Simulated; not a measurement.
# Eu2Si4Al4, r2SCAN +U: a self-consistent calculation at fixed positions

Program: an electronic-structure code (development build), plane waves with its own PAW datasets. The cell matches entry 1519097 of the Crystallography Open Database, at 0.969 times its volume per atom.

## Input

Lengths are in Å, energies in eV and positions fractional. Keys for the starting density, mixing and convergence are left out.

```yaml
crystal:
  lattice:
    - [4.13786123, 0.0, 7.18410301]
    - [-2.06893061, 3.58349075, 0.0]
    - [4.13786123, 0.0, -7.18410301]
  atoms:
    - { symbol: Eu, position: [0.0, 0.0, 0.0] }
    - { symbol: Eu, position: [0.5, 0.0, 0.5] }
    - { symbol: Si, position: [0.297515, 0.66667, 0.035815] }
    - { symbol: Si, position: [0.797515, 0.66667, 0.535815] }
    - { symbol: Si, position: [0.202485, 0.33333, 0.464185] }
    - { symbol: Si, position: [0.702485, 0.33333, 0.964185] }
    - { symbol: Al, position: [0.481565, 0.66667, 0.851765] }
    - { symbol: Al, position: [0.981565, 0.66667, 0.351765] }
    - { symbol: Al, position: [0.018435, 0.33333, 0.648235] }
    - { symbol: Al, position: [0.518435, 0.33333, 0.148235] }
kpoints:
  mp_grid: { grid: [3, 5, 3], shift: [0.5, 0.5, 0.5] }
magnetization:
  spin_polarized: true
scf:
  occupations: { method: fermi_dirac }
hamiltonian:
  pseudopotentials: { kind: paw }
  xc: r2scan
  hubbard: { projectors: atomic, sites: [{ species: Eu, l: f, u_eff: 5.8 }] }
basis:
  ecutwfc: 500
```

## Result

- Free energy: -22281.6082 eV per cell, -2228.1608 eV per atom (its zero depends on the PAW datasets)
- Energy extrapolated to zero smearing: -22281.5906 eV per cell
- Valence electrons: 62
- k-points at the start of the run: 23
- Spin: collinear
- Total spin moment of the cell: about 14.0 μB

Electrons near each atom are the smooth valence density's integral over a sphere (radii in Å: Eu 1.40, Si 1.40, Al 1.40). The spheres may overlap, only waves up to 11 Å⁻¹ are summed, and the values aren't ionic charges. The spin moments are the program's own, from other spheres that don't overlap.

| Atom | Electrons | Spin moment, μB |
|---|---|---|
| Eu 1 | 14.92 | 6.90 |
| Eu 2 | 14.92 | 6.90 |
| Si 3 | 3.49 | -0.03 |
| Si 4 | 3.49 | -0.03 |
| Si 5 | 3.49 | -0.03 |
| Si 6 | 3.49 | -0.03 |
| Al 7 | 2.12 | -0.01 |
| Al 8 | 2.12 | -0.01 |
| Al 9 | 2.12 | -0.01 |
| Al 10 | 2.12 | -0.01 |

Long-wave Fourier components of the smooth valence density, as its integral over the cell times exp(-iG·r), in electrons:

| h k l | d, Å | Re | Im |
|---|---|---|---|
| 1 0 -1 | 7.184 | 23.0 | 0.00 |
| 2 0 -2 | 3.592 | 15.3 | 0.00 |
| 1 0 1 | 3.583 | 17.2 | 0.00 |
| 0 1 0 | 3.583 | 17.2 | 0.00 |
| 1 -1 1 | 3.583 | 17.2 | 0.00 |
| 2 0 0 | 3.207 | 18.7 | 0.00 |
| 0 0 2 | 3.207 | 24.8 | 0.00 |
| 1 1 -1 | 3.207 | 24.9 | 0.00 |
| 1 -1 -1 | 3.207 | 18.7 | 0.00 |
| 2 -1 0 | 3.207 | 24.9 | 0.00 |
| 0 1 -2 | 3.207 | 18.7 | 0.00 |
| 1 0 -3 | 2.537 | 18.1 | 0.00 |
| 3 0 -1 | 2.537 | 17.7 | 0.00 |
| 2 1 -2 | 2.537 | 18.1 | 0.00 |

This state isn't known to be the ground state.
